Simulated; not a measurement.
# GdS, a composed functional: a self-consistent calculation at fixed positions

Program: an electronic-structure code (development build), plane waves with its own PAW datasets. The cell is a known structure type with other elements put in, at an estimated volume. It was generated, and needn't be a real material.

## Input

Lengths are in Å, energies in eV and positions fractional. Keys for the starting density, mixing and convergence are left out.

```yaml
crystal:
  lattice:
    - [0.0, 2.820871, 2.820871]
    - [2.820871, 0.0, 2.820871]
    - [2.820871, 2.820871, 0.0]
  atoms:
    - { symbol: Gd, position: [0.5, 0.5, 0.5], spin: 7.0 }
    - { symbol: S, position: [0.0, 0.0, 0.0], spin: 0.0 }
kpoints:
  mp_grid: { grid: [3, 3, 3], shift: [0, 0, 0] }
magnetization:
  spin_polarized: true
scf:
  occupations: { method: methfessel_paxton, width: 0.2896 }
hamiltonian:
  pseudopotentials: { kind: paw }
  xc:
    exchange: pbe
    correlation: pbe
    exx: { coeff: 0.378, omega: 0.335 }
basis:
  ecutwfc: 420
```

## Result

The hybrid ran on the mesh above. Its free energy and density were then corrected to a 6×6×6 mesh, by adding the change that a PBE run showed between the two meshes.

- Free energy: -10243.4738 eV per cell, -5121.7369 eV per atom (its zero depends on the PAW datasets)
- Valence electrons: 24
- k-points at the start of the run: 4
- Spin: collinear
- Total spin moment of the cell: about 7.8 μB

Electrons near each atom are the smooth valence density's integral over a sphere (radii in Å: Gd 1.40, S 1.32). The spheres may overlap, only waves up to 11 Å⁻¹ are summed, and the values aren't ionic charges. The spin moments are the program's own, from other spheres that don't overlap.

| Atom | Electrons | Spin moment, μB |
|---|---|---|
| Gd 1 | 15.67 | 7.19 |
| S 2 | 5.50 | -0.01 |

Long-wave Fourier components of the smooth valence density, as its integral over the cell times exp(-iG·r), in electrons:

| h k l | d, Å | Re | Im |
|---|---|---|---|
| 0 0 1 | 3.257 | -8.03 | 0.00 |
| 0 1 0 | 3.257 | -8.03 | 0.00 |
| 1 0 0 | 3.257 | -8.03 | 0.00 |
| 1 1 1 | 3.257 | -8.03 | 0.00 |
| 0 1 1 | 2.821 | 12.1 | 0.00 |
| 1 0 1 | 2.821 | 12.1 | 0.00 |
| 1 1 0 | 2.821 | 12.1 | 0.00 |
| 0 1 -1 | 1.995 | 7.23 | 0.00 |
| 1 0 -1 | 1.995 | 7.23 | 0.00 |
| 1 1 2 | 1.995 | 7.23 | 0.00 |
| 1 2 1 | 1.995 | 7.23 | 0.00 |
| 1 -1 0 | 1.995 | 7.23 | 0.00 |
| 2 1 1 | 1.995 | 7.23 | 0.00 |
| 1 1 -1 | 1.701 | -4.64 | 0.00 |

This state isn't known to be the ground state.
